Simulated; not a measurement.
# Fe3Al4, PBE: a self-consistent calculation at fixed positions

Program: an electronic-structure code (development build), plane waves with its own PAW datasets. The cell is a crystal's, with a point defect. It was generated, and needn't be a real material.

## Input

Lengths are in Å, energies in eV and positions fractional. Keys for the starting density, mixing and convergence are left out.

```yaml
crystal:
  lattice:
    - [2.95903, -0.065318, -2.758406]
    - [-0.120832, 5.673445, 0.009804]
    - [2.860883, -0.055514, 2.66026]
  atoms:
    - { symbol: Fe, position: [0.962324, 0.74565, 0.513242] }
    - { symbol: Fe, position: [0.523204, 0.236091, 0.98525] }
    - { symbol: Fe, position: [0.465971, 0.736558, 0.977194] }
    - { symbol: Al, position: [0.994709, 0.969219, 0.023397] }
    - { symbol: Al, position: [0.991346, 0.504517, 0.027708] }
    - { symbol: Al, position: [0.511667, 0.007333, 0.490255] }
    - { symbol: Al, position: [0.511617, 0.483776, 0.473525] }
kpoints:
  mp_grid: { grid: [5, 3, 5], shift: [0.5, 0.0, 0.0] }
magnetization:
  spin_polarized: false
scf:
  occupations: { method: fermi_dirac, width: 0.1146 }
  lower_state_search: "off"
hamiltonian:
  pseudopotentials: { kind: paw }
  xc: pbe
basis:
  ecutwfc: 420
```

## Result

- Free energy: -15592.1943 eV per cell, -2227.4563 eV per atom (its zero depends on the PAW datasets)
- Energy extrapolated to zero smearing: -15592.0378 eV per cell
- Valence electrons: 60
- k-points at the start of the run: 38
- Spin: not polarised

Electrons near each atom are the smooth valence density's integral over a sphere (radii in Å: Fe 1.40, Al 1.40). The spheres may overlap, only waves up to 11 Å⁻¹ are summed, and the values aren't ionic charges.

| Atom | Electrons |
|---|---|
| Fe 1 | 16.33 |
| Fe 2 | 16.17 |
| Fe 3 | 16.28 |
| Al 4 | 2.75 |
| Al 5 | 2.74 |
| Al 6 | 2.69 |
| Al 7 | 2.72 |

Long-wave Fourier components of the smooth valence density, as its integral over the cell times exp(-iG·r), in electrons:

| h k l | d, Å | Re | Im |
|---|---|---|---|
| 0 1 0 | 5.670 | -0.38 | 14.6 |
| 1 0 0 | 4.034 | -13.1 | 2.56 |
| 0 0 1 | 3.896 | 12.9 | 3.47 |
| 1 -1 0 | 3.336 | -1.89 | -12.1 |
| 0 1 -1 | 3.251 | 1.93 | -11.8 |
| 1 1 0 | 3.240 | 1.11 | 12.4 |
| 0 1 1 | 3.172 | -1.23 | -11.6 |
| 1 0 1 | 2.907 | -31.1 | -5.21 |
| 0 2 0 | 2.835 | -31.5 | -4.26 |
| 1 0 -1 | 2.708 | -30.3 | -1.62 |
| 1 -1 1 | 2.632 | -5.80 | 10.1 |
| 1 1 1 | 2.544 | 6.03 | -9.09 |
| 1 -1 -1 | 2.446 | -5.95 | 10.0 |
| 1 1 -1 | 2.441 | 6.46 | -9.27 |

This state isn't known to be the ground state.
